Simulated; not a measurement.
# Cu2F4, r2SCANh: a self-consistent calculation at fixed positions

Program: an electronic-structure code (development build), plane waves with its own PAW datasets. The cell matches entry 9009094 of the Crystallography Open Database, at 1.013 times its volume per atom.

## Input

Lengths are in Å, energies in eV and positions fractional. Keys for the starting density, mixing and convergence are left out.

```yaml
crystal:
  lattice:
    - [4.60987317, 0.0, 0.0]
    - [0.0, 4.55965668, 0.0]
    - [-0.38728961, 0.0, 3.3118072]
  atoms:
    - { symbol: Cu, position: [0.0, 0.0, 0.0], spin: 1.0 }
    - { symbol: Cu, position: [0.5, 0.5, 0.5], spin: -1.0 }
    - { symbol: F, position: [0.3, 0.3, 0.044] }
    - { symbol: F, position: [0.2, 0.8, 0.456] }
    - { symbol: F, position: [0.7, 0.7, 0.956] }
    - { symbol: F, position: [0.8, 0.2, 0.544] }
kpoints:
  mp_grid: { grid: [2, 2, 2], shift: [0, 0, 0] }
magnetization:
  spin_polarized: true
scf:
  occupations: { method: gaussian, width: 0.0154 }
hamiltonian:
  pseudopotentials: { kind: paw }
  xc: r2scanh
basis:
  ecutwfc: 500
```

## Result

The hybrid ran on the mesh above. Its free energy and density were then corrected to a 4×4×5 mesh, by adding the change that an r2SCAN run showed between the two meshes.

- Free energy: -16498.8991 eV per cell, -2749.8165 eV per atom (its zero depends on the PAW datasets)
- Valence electrons: 66
- k-points at the start of the run: 8
- Spin: collinear
- Total spin moment of the cell: about 0.0 μB

Electrons near each atom are the smooth valence density's integral over a sphere (radii in Å: Cu 1.40, F 0.96). The spheres may overlap, only waves up to 11 Å⁻¹ are summed, and the values aren't ionic charges. The spin moments are the program's own, from other spheres that don't overlap.

| Atom | Electrons | Spin moment, μB |
|---|---|---|
| Cu 1 | 18.76 | 0.81 |
| Cu 2 | 18.76 | -0.81 |
| F 3 | 6.77 | 0.00 |
| F 4 | 6.77 | 0.00 |
| F 5 | 6.77 | 0.00 |
| F 6 | 6.77 | 0.00 |

Long-wave Fourier components of the smooth valence density, as its integral over the cell times exp(-iG·r), in electrons:

| h k l | d, Å | Re | Im |
|---|---|---|---|
| 1 1 0 | 3.231 | 31.7 | 0.00 |
| 1 -1 0 | 3.231 | 31.7 | 0.00 |
| 1 0 -1 | 2.845 | 27.2 | 0.00 |
| 0 1 1 | 2.680 | 21.2 | 0.00 |
| 0 1 -1 | 2.680 | 21.2 | 0.00 |
| 1 0 1 | 2.547 | 15.6 | 0.00 |
| 1 1 -1 | 2.414 | -18.1 | 0.00 |
| 1 -1 -1 | 2.414 | 18.1 | 0.00 |
| 2 0 0 | 2.289 | 10.3 | 0.00 |
| 0 2 0 | 2.280 | 10.3 | 0.00 |
| 1 1 1 | 2.223 | -14.1 | 0.00 |
| 1 -1 1 | 2.223 | 14.1 | 0.00 |
| 2 1 0 | 2.046 | 9.26 | 0.00 |
| 2 -1 0 | 2.046 | -9.26 | 0.00 |

This state isn't known to be the ground state.
